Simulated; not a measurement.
# O2H2Na2RuTi, r2SCAN: a self-consistent calculation at fixed positions

Program: an electronic-structure code (development build), plane waves with its own PAW datasets. The cell is a stack of two films. It was generated, and needn't be a real material.

## Input

Lengths are in Å, energies in eV and positions fractional. Keys for the starting density, mixing and convergence are left out.

```yaml
crystal:
  lattice:
    - [3.283486, 0.00515, 0.014692]
    - [0.00523, 3.250191, -0.001291]
    - [0.044838, -0.003881, 9.815234]
  atoms:
    - { symbol: O, position: [0.223512, 0.925539, 0.474072] }
    - { symbol: O, position: [0.710534, 0.424694, 0.173584] }
    - { symbol: H, position: [0.193955, 0.9084, 0.573007] }
    - { symbol: H, position: [0.750592, 0.418746, 0.073653] }
    - { symbol: Na, position: [0.230745, 0.918964, 0.209293] }
    - { symbol: Na, position: [0.715026, 0.406157, 0.440168] }
    - { symbol: Ru, position: [0.429009, 0.530521, 0.909615], spin: 2.0 }
    - { symbol: Ti, position: [0.932223, 0.023264, 0.769679], spin: -1.0 }
kpoints:
  mp_grid: { grid: [6, 6, 2], shift: [0.0, 0.5, 0.0] }
magnetization:
  spin_polarized: true
scf:
  occupations: { method: fermi_dirac }
hamiltonian:
  pseudopotentials: { kind: paw }
  xc: r2scan
basis:
  ecutwfc: 500
```

## Result

- Free energy: -12542.2751 eV per cell, -1567.7844 eV per atom (its zero depends on the PAW datasets)
- Energy extrapolated to zero smearing: -12542.2397 eV per cell
- Valence electrons: 60
- k-points at the start of the run: 36
- Spin: collinear
- Total spin moment of the cell: about -0.3 μB

Electrons near each atom are the smooth valence density's integral over a sphere (radii in Å: O 0.95, H 0.66, Na 1.40, Ru 1.40, Ti 1.40). The spheres may overlap, only waves up to 11 Å⁻¹ are summed, and the values aren't ionic charges. The spin moments are the program's own, from other spheres that don't overlap.

| Atom | Electrons | Spin moment, μB |
|---|---|---|
| O 1 | 5.83 | -0.01 |
| O 2 | 5.82 | 0.01 |
| H 3 | 1.07 | 0.00 |
| H 4 | 1.04 | 0.00 |
| Na 5 | 8.45 | 0.00 |
| Na 6 | 8.45 | 0.00 |
| Ru 7 | 14.95 | 0.54 |
| Ti 8 | 10.73 | -0.62 |

Long-wave Fourier components of the smooth valence density, as its integral over the cell times exp(-iG·r), in electrons:

| h k l | d, Å | Re | Im |
|---|---|---|---|
| 0 0 1 | 9.815 | 5.33 | 1.68 |
| 0 0 2 | 4.907 | -2.02 | 11.9 |
| 1 0 0 | 3.283 | -3.28 | -1.48 |
| 0 0 3 | 3.272 | -21.6 | 0.14 |
| 0 1 0 | 3.250 | -2.30 | 0.41 |
| 1 0 1 | 3.122 | -7.52 | -0.92 |
| 1 0 -1 | 3.105 | -5.53 | -5.87 |
| 0 1 -1 | 3.086 | -7.31 | 0.53 |
| 0 1 1 | 3.085 | -7.22 | 3.88 |
| 1 0 2 | 2.740 | -9.35 | -6.49 |
| 1 0 -2 | 2.718 | -9.46 | 5.57 |
| 0 1 -2 | 2.711 | -13.3 | 7.37 |
| 0 1 2 | 2.709 | -12.3 | -8.92 |
| 0 0 4 | 2.454 | 5.54 | 19.6 |

This state isn't known to be the ground state.
